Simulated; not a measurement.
# Pd, PBE0: a self-consistent calculation at fixed positions

Program: an electronic-structure code (development build), plane waves with its own PAW datasets. The system is an isolated atom, molecule or cluster in a periodic box.

## Input

Lengths are in Å, energies in eV and positions fractional. Keys for the starting density, mixing and convergence are left out.

```yaml
crystal:
  lattice:
    - [8.069443, 0.0, 0.0]
    - [0.0, 7.6139, 0.0]
    - [0.0, 0.0, 7.496441]
  atoms:
    - { symbol: Pd, position: [0.5, 0.5, 0.5], spin: 2.0 }
kpoints:
  mp_grid: { grid: [1, 1, 1], shift: [0, 0, 0] }
magnetization:
  spin_polarized: true
scf:
  occupations: { method: fermi_dirac }
hamiltonian:
  pseudopotentials: { kind: paw }
  xc: pbe0
basis:
  ecutwfc: 420
```

## Result

- Free energy: -6971.7042 eV per cell, -6971.7042 eV per atom (its zero depends on the PAW datasets)
- Valence electrons: 18
- k-points at the start of the run: 1
- Spin: collinear, with every site's spin moment under 0.01 μB

Electrons near each atom are the smooth valence density's integral over a sphere (radii in Å: Pd 1.40). The spheres may overlap, only waves up to 11 Å⁻¹ are summed, and the values aren't ionic charges.

| Atom | Electrons |
|---|---|
| Pd 1 | 17.05 |

Long-wave Fourier components of the smooth valence density, as its integral over the cell times exp(-iG·r), in electrons:

| h k l | d, Å | Re | Im |
|---|---|---|---|
| 1 0 0 | 8.069 | -16.9 | 0.00 |
| 0 1 0 | 7.614 | -16.8 | 0.00 |
| 0 0 1 | 7.496 | -16.7 | 0.00 |
| 1 1 0 | 5.538 | 15.8 | 0.00 |
| 1 -1 0 | 5.538 | 15.8 | 0.00 |
| 1 0 1 | 5.492 | 15.7 | 0.00 |
| 1 0 -1 | 5.492 | 15.7 | 0.00 |
| 0 1 1 | 5.342 | 15.6 | 0.00 |
| 0 1 -1 | 5.342 | 15.6 | 0.00 |
| 1 1 1 | 4.454 | -14.7 | 0.00 |
| 1 1 -1 | 4.454 | -14.7 | 0.00 |
| 1 -1 1 | 4.454 | -14.7 | 0.00 |
| 1 -1 -1 | 4.454 | -14.7 | 0.00 |
| 2 0 0 | 4.035 | 14.2 | 0.00 |

This state isn't known to be the ground state.
